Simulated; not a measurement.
# GaNi2Hf, r2SCANh: a self-consistent calculation at fixed positions

Program: an electronic-structure code (development build), plane waves with its own PAW datasets. The cell matches entry 1523077 of the Crystallography Open Database, at 0.971 times its volume per atom.

## Input

Lengths are in Å, energies in eV and positions fractional. Keys for the starting density, mixing and convergence are left out.

```yaml
crystal:
  lattice:
    - [0.0, 2.992903, 2.992903]
    - [2.992903, 0.0, 2.992903]
    - [2.992903, 2.992903, 0.0]
  atoms:
    - { symbol: Ga, position: [0.0, 0.0, 0.0] }
    - { symbol: Ni, position: [0.25, 0.25, 0.25] }
    - { symbol: Ni, position: [0.75, 0.75, 0.75] }
    - { symbol: Hf, position: [0.5, 0.5, 0.5] }
kpoints:
  mp_grid: { grid: [3, 3, 3], shift: [0, 0, 0] }
magnetization:
  spin_polarized: false
scf:
  occupations: { method: fermi_dirac, width: 0.0745 }
hamiltonian:
  pseudopotentials: { kind: paw }
  xc: r2scanh
basis:
  ecutwfc: 500
```

## Result

The hybrid ran on the mesh above. Its free energy and density were then corrected to a 5×5×5 mesh, by adding the change that an r2SCAN run showed between the two meshes.

- Free energy: -31211.2799 eV per cell, -7802.8200 eV per atom (its zero depends on the PAW datasets)
- Valence electrons: 75
- k-points at the start of the run: 4
- Spin: not polarised

Electrons near each atom are the smooth valence density's integral over a sphere (radii in Å: Ga 1.40, Ni 1.38, Hf 1.40). The spheres may overlap, only waves up to 11 Å⁻¹ are summed, and the values aren't ionic charges.

| Atom | Electrons |
|---|---|
| Ga 1 | 12.50 |
| Ni 2 | 18.08 |
| Ni 3 | 18.08 |
| Hf 4 | 24.24 |

Long-wave Fourier components of the smooth valence density, as its integral over the cell times exp(-iG·r), in electrons:

| h k l | d, Å | Re | Im |
|---|---|---|---|
| 0 0 1 | 3.456 | -9.12 | 0.00 |
| 0 1 0 | 3.456 | -9.12 | 0.00 |
| 1 0 0 | 3.456 | -9.12 | 0.00 |
| 1 1 1 | 3.456 | -9.12 | 0.00 |
| 0 1 1 | 2.993 | -0.92 | 0.00 |
| 1 0 1 | 2.993 | -0.92 | 0.00 |
| 1 1 0 | 2.993 | -0.92 | 0.00 |
| 1 2 1 | 2.116 | 42.1 | 0.00 |
| 2 1 1 | 2.116 | 42.1 | 0.00 |
| 0 1 -1 | 2.116 | 42.1 | 0.00 |
| 1 0 -1 | 2.116 | 42.1 | 0.00 |
| 1 1 2 | 2.116 | 42.1 | 0.00 |
| 1 -1 0 | 2.116 | 42.1 | 0.00 |
| 0 1 2 | 1.805 | -4.27 | 0.00 |

This state isn't known to be the ground state.
